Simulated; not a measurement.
# Ho4Ni4Ga4, a composed functional: a self-consistent calculation at fixed positions

Program: an electronic-structure code (development build), plane waves with its own PAW datasets. The cell is a slab in vacuum. It was generated, and needn't be a real material.

## Input

Lengths are in Å, energies in eV and positions fractional. Keys for the starting density, mixing and convergence are left out.

```yaml
crystal:
  lattice:
    - [7.84542, 0.0, 0.0]
    - [-0.006921, -7.185138, 0.0]
    - [0.0, 0.0, 20.31841509]
  atoms:
    - { symbol: Ho, position: [0.782014, 0.177362, 0.55627355] }
    - { symbol: Ho, position: [0.284333, 0.67252, 0.53179114] }
    - { symbol: Ho, position: [0.457298, 0.296574, 0.46258463] }
    - { symbol: Ho, position: [0.93058, 0.790891, 0.47099169] }
    - { symbol: Ni, position: [0.634732, 0.576551, 0.50744839] }
    - { symbol: Ni, position: [0.387608, 0.075539, 0.58166028] }
    - { symbol: Ni, position: [0.29567, 0.904694, 0.4269281] }
    - { symbol: Ni, position: [0.043927, 0.404695, 0.50846309] }
    - { symbol: Ga, position: [0.213745, 0.623531, 0.41833972] }
    - { symbol: Ga, position: [0.127277, 0.052724, 0.49521845] }
    - { symbol: Ga, position: [0.60358, 0.912473, 0.50480126] }
    - { symbol: Ga, position: [0.774124, 0.399433, 0.4329144] }
kpoints:
  mp_grid: { grid: [3, 3, 1], shift: [0.5, 0.0, 0.0] }
magnetization:
  spin_polarized: false
scf:
  occupations: { method: fermi_dirac }
  lower_state_search: "off"
hamiltonian:
  pseudopotentials: { kind: paw }
  xc:
    exchange: { pbe: { weight: 1.0, kappa: 0.69, mu: 0.2167 } }
    correlation: pbesol
efield:
  axis: 3
  dipole_correction: true
  amplitude: 0.078
basis:
  ecutwfc: 420
```

## Result

- Free energy: -83797.9203 eV per cell, -6983.1600 eV per atom (its zero depends on the PAW datasets)
- Energy extrapolated to zero smearing: -83796.5028 eV per cell
- Valence electrons: 208
- k-points at the start of the run: 5
- Spin: not polarised

Electrons near each atom are the smooth valence density's integral over a sphere (radii in Å: Ho 1.40, Ni 1.38, Ga 1.40). The spheres may overlap, only waves up to 11 Å⁻¹ are summed, and the values aren't ionic charges.

| Atom | Electrons |
|---|---|
| Ho 1 | 19.04 |
| Ho 2 | 19.19 |
| Ho 3 | 19.08 |
| Ho 4 | 19.15 |
| Ni 5 | 17.65 |
| Ni 6 | 17.23 |
| Ni 7 | 17.76 |
| Ni 8 | 17.44 |
| Ga 9 | 12.37 |
| Ga 10 | 12.32 |
| Ga 11 | 12.18 |
| Ga 12 | 12.07 |

Long-wave Fourier components of the smooth valence density, as its integral over the cell times exp(-iG·r), in electrons:

| h k l | d, Å | Re | Im |
|---|---|---|---|
| 0 0 1 | 20.318 | -196 | -6.31 |
| 0 0 2 | 10.159 | 165 | 10.9 |
| 1 0 0 | 7.845 | -10.9 | -17.6 |
| 1 0 1 | 7.319 | 3.05 | 9.71 |
| 1 0 -1 | 7.319 | 15.1 | 19.6 |
| 0 1 0 | 7.185 | 2.16 | 3.80 |
| 0 1 1 | 6.774 | 10.2 | 5.14 |
| 0 1 -1 | 6.774 | -11.2 | -13.5 |
| 0 0 3 | 6.773 | -121 | -12.9 |
| 1 0 2 | 6.209 | 6.18 | 1.36 |
| 1 0 -2 | 6.209 | -14.6 | -15.1 |
| 0 1 2 | 5.866 | -22.3 | -10.2 |
| 0 1 -2 | 5.866 | 14.1 | 20.9 |
| 1 -1 0 | 5.301 | -32.4 | -21.6 |

This state isn't known to be the ground state.
